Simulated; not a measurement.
# La2B4C4, r2SCAN: a self-consistent calculation at fixed positions

Program: an electronic-structure code (development build), plane waves with its own PAW datasets. The cell is strained, with displaced atoms. It was generated, and needn't be a real material. It carries a charge of -2 e.

## Input

Lengths are in Å, energies in eV and positions fractional. Keys for the starting density, mixing and convergence are left out.

```yaml
crystal:
  lattice:
    - [5.496137, -0.023323, 0.033148]
    - [-0.023323, 5.498122, -0.039251]
    - [0.024292, -0.028764, 4.015835]
  atoms:
    - { symbol: La, position: [0.002597, 0.97283, 0.022464] }
    - { symbol: La, position: [0.495828, 0.513863, 0.006908] }
    - { symbol: B, position: [0.370618, 0.866786, 0.485447] }
    - { symbol: B, position: [0.139485, 0.351684, 0.545058] }
    - { symbol: B, position: [0.647818, 0.14392, 0.496232] }
    - { symbol: B, position: [0.869552, 0.630849, 0.484915] }
    - { symbol: C, position: [0.15375, 0.642952, 0.524054] }
    - { symbol: C, position: [0.346805, 0.144225, 0.513422] }
    - { symbol: C, position: [0.85245, 0.323407, 0.522371] }
    - { symbol: C, position: [0.648626, 0.848407, 0.485291] }
kpoints:
  mp_grid: { grid: [4, 4, 5], shift: [0.5, 0.0, 0.5] }
magnetization:
  spin_polarized: false
scf:
  occupations: { method: methfessel_paxton, width: 0.0237 }
  lower_state_search: "off"
hamiltonian:
  pseudopotentials: { kind: paw }
  xc: r2scan
total_charge: -2
basis:
  ecutwfc: 500
```

## Result

- Free energy: -14142.2236 eV per cell, -1414.2224 eV per atom (its zero depends on the PAW datasets)
- Energy extrapolated to zero smearing: -14142.2235 eV per cell
- Valence electrons: 52
- k-points at the start of the run: 40
- Spin: not polarised

Electrons near each atom are the smooth valence density's integral over a sphere (radii in Å: La 1.40, B 1.15, C 1.06). The spheres may overlap, only waves up to 11 Å⁻¹ are summed, and the values aren't ionic charges.

| Atom | Electrons |
|---|---|
| La 1 | 8.48 |
| La 2 | 8.47 |
| B 3 | 3.86 |
| B 4 | 3.73 |
| B 5 | 3.82 |
| B 6 | 3.55 |
| C 7 | 4.26 |
| C 8 | 4.29 |
| C 9 | 4.32 |
| C 10 | 4.28 |

Long-wave Fourier components of the smooth valence density, as the integral over the cell of the density times exp(-iG·r), in electrons:

| h k l | d, Å | Re | Im |
|---|---|---|---|
| 0 1 0 | 5.498 | 0.39 | 1.49 |
| 1 0 0 | 5.496 | 0.11 | -0.39 |
| 0 0 1 | 4.015 | -7.66 | -0.15 |
| 1 -1 0 | 3.903 | 4.15 | 0.34 |
| 1 1 0 | 3.871 | 4.54 | 0.32 |
| 0 1 -1 | 3.265 | -1.62 | 2.74 |
| 1 0 1 | 3.261 | 0.77 | 0.13 |
| 1 0 -1 | 3.224 | -0.77 | -0.53 |
| 0 1 1 | 3.221 | 0.55 | 0.39 |
| 1 -1 1 | 2.825 | 12.1 | -1.91 |
| 1 1 -1 | 2.789 | 11.8 | 1.07 |
| 1 1 1 | 2.784 | 11.6 | -0.19 |
| 1 -1 -1 | 2.773 | 12.2 | 0.26 |
| 0 2 0 | 2.749 | 2.45 | 0.06 |

This state isn't known to be the ground state.
